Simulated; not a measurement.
# Ag2Fe2Se4, r2SCAN: a self-consistent calculation at fixed positions

Program: an electronic-structure code (development build), plane waves with its own PAW datasets. The cell is a known structure type with other elements put in, at an estimated volume. It was generated, and needn't be a real material.

## Input

Lengths are in Å, energies in eV and positions fractional. Keys for the starting density, mixing and convergence are left out.

```yaml
crystal:
  lattice:
    - [0.0, 5.748119, 0.0]
    - [5.748119, 0.0, 0.0]
    - [2.87406, 2.87406, -5.734217]
  atoms:
    - { symbol: Ag, position: [0.0, 0.0, 0.0] }
    - { symbol: Ag, position: [0.75, 0.25, 0.5] }
    - { symbol: Fe, position: [0.5, 0.5, 0.0] }
    - { symbol: Fe, position: [0.25, 0.75, 0.5] }
    - { symbol: Se, position: [0.375, 0.4107, 0.75] }
    - { symbol: Se, position: [0.5893, 0.125, 0.25] }
    - { symbol: Se, position: [0.875, 0.8393, 0.75] }
    - { symbol: Se, position: [0.1607, 0.625, 0.25] }
kpoints:
  mp_grid: { grid: [4, 4, 3], shift: [0.5, 0.5, 0.5] }
magnetization:
  spin_polarized: false
scf:
  occupations: { method: fermi_dirac, width: 0.1005 }
  lower_state_search: "off"
hamiltonian:
  pseudopotentials: { kind: paw }
  xc: r2scan
basis:
  ecutwfc: 500
```

## Result

- Free energy: -46091.2283 eV per cell, -5761.4035 eV per atom (its zero depends on the PAW datasets)
- Energy extrapolated to zero smearing: -46091.1044 eV per cell
- Valence electrons: 134
- k-points at the start of the run: 16
- Spin: not polarised

Electrons near each atom are the smooth valence density's integral over a sphere (radii in Å: Ag 1.40, Fe 1.40, Se 1.40). The spheres may overlap, only waves up to 11 Å⁻¹ are summed, and the values aren't ionic charges.

| Atom | Electrons |
|---|---|
| Ag 1 | 18.06 |
| Ag 2 | 18.06 |
| Fe 3 | 15.60 |
| Fe 4 | 15.60 |
| Se 5 | 15.12 |
| Se 6 | 15.12 |
| Se 7 | 15.12 |
| Se 8 | 15.12 |

Long-wave Fourier components of the smooth valence density, as the integral over the cell of the density times exp(-iG·r), in electrons:

| h k l | d, Å | Re | Im |
|---|---|---|---|
| 0 1 0 | 5.139 | -2.07 | 2.07 |
| 0 1 1 | 5.139 | -2.07 | -2.07 |
| 1 0 0 | 5.139 | -2.07 | -2.07 |
| 1 0 1 | 5.139 | -2.07 | 2.07 |
| 1 1 0 | 3.316 | 50.9 | 45.0 |
| 1 -1 1 | 3.316 | 50.9 | 45.0 |
| 1 -1 -1 | 3.316 | 50.9 | -45.0 |
| 1 1 2 | 3.316 | 50.9 | -45.0 |
| 0 1 -1 | 3.183 | 4.97 | 4.97 |
| 1 0 -1 | 3.183 | 4.97 | -4.97 |
| 0 1 2 | 3.183 | 4.97 | -4.97 |
| 1 0 2 | 3.183 | 4.97 | 4.97 |
| 0 2 1 | 2.874 | 6.65 | 0.00 |
| 2 0 1 | 2.874 | 6.65 | 0.00 |

This state isn't known to be the ground state. Spin polarisation was switched off, and a magnetic state may lie much lower.
